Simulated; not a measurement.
# RbF3V, r2SCAN: a self-consistent calculation at fixed positions

Program: an electronic-structure code (development build), plane waves with its own PAW datasets. The cell is a slab in vacuum. It was generated, and needn't be a real material.

## Input

Lengths are in Å, energies in eV and positions fractional. Keys for the starting density, mixing and convergence are left out.

```yaml
crystal:
  lattice:
    - [4.238588, 0.0, 0.0]
    - [0.175789, 5.973764, 0.0]
    - [0.0, 0.0, 14.228577]
  atoms:
    - { symbol: Rb, position: [0.962423, 0.394692, 0.149971] }
    - { symbol: F, position: [0.548646, 0.610091, 0.06318] }
    - { symbol: F, position: [0.961922, 0.912523, 0.153609] }
    - { symbol: F, position: [0.493047, 0.132026, 0.058859] }
    - { symbol: V, position: [0.446211, 0.855338, 0.162597] }
kpoints:
  mp_grid: { grid: [4, 3, 1], shift: [0.0, 0.5, 0.0] }
magnetization:
  spin_polarized: false
scf:
  occupations: { method: gaussian, width: 0.0131 }
  lower_state_search: "off"
hamiltonian:
  pseudopotentials: { kind: paw }
  xc: r2scan
basis:
  ecutwfc: 500
```

## Result

- Free energy: -8624.1774 eV per cell, -1724.8355 eV per atom (its zero depends on the PAW datasets)
- Energy extrapolated to zero smearing: -8624.1755 eV per cell
- Valence electrons: 43
- k-points at the start of the run: 7
- Spin: not polarised

Electrons near each atom are the smooth valence density's integral over a sphere (radii in Å: Rb 1.40, F 0.96, V 1.40). The spheres may overlap, only waves up to 11 Å⁻¹ are summed, and the values aren't ionic charges.

| Atom | Electrons |
|---|---|
| Rb 1 | 7.48 |
| F 2 | 6.67 |
| F 3 | 6.70 |
| F 4 | 6.64 |
| V 5 | 11.70 |

Long-wave Fourier components of the smooth valence density, as its integral over the cell times exp(-iG·r), in electrons:

| h k l | d, Å | Re | Im |
|---|---|---|---|
| 0 0 1 | 14.229 | 28.7 | -28.4 |
| 0 0 2 | 7.114 | 0.08 | -33.2 |
| 0 1 0 | 5.974 | 6.45 | 7.33 |
| 0 1 1 | 5.508 | 9.77 | -2.43 |
| 0 1 -1 | 5.508 | -3.68 | 8.94 |
| 0 0 3 | 4.743 | -17.2 | -16.2 |
| 0 1 2 | 4.575 | 2.82 | -9.85 |
| 0 1 -2 | 4.575 | -9.86 | 1.03 |
| 1 0 0 | 4.237 | -9.98 | 1.21 |
| 1 0 1 | 4.061 | -9.30 | 4.37 |
| 1 0 -1 | 4.061 | -9.68 | -1.58 |
| 0 1 3 | 3.715 | -6.74 | -7.51 |
| 0 1 -3 | 3.715 | -6.36 | -8.05 |
| 1 0 2 | 3.640 | -7.34 | 7.21 |

This state isn't known to be the ground state.
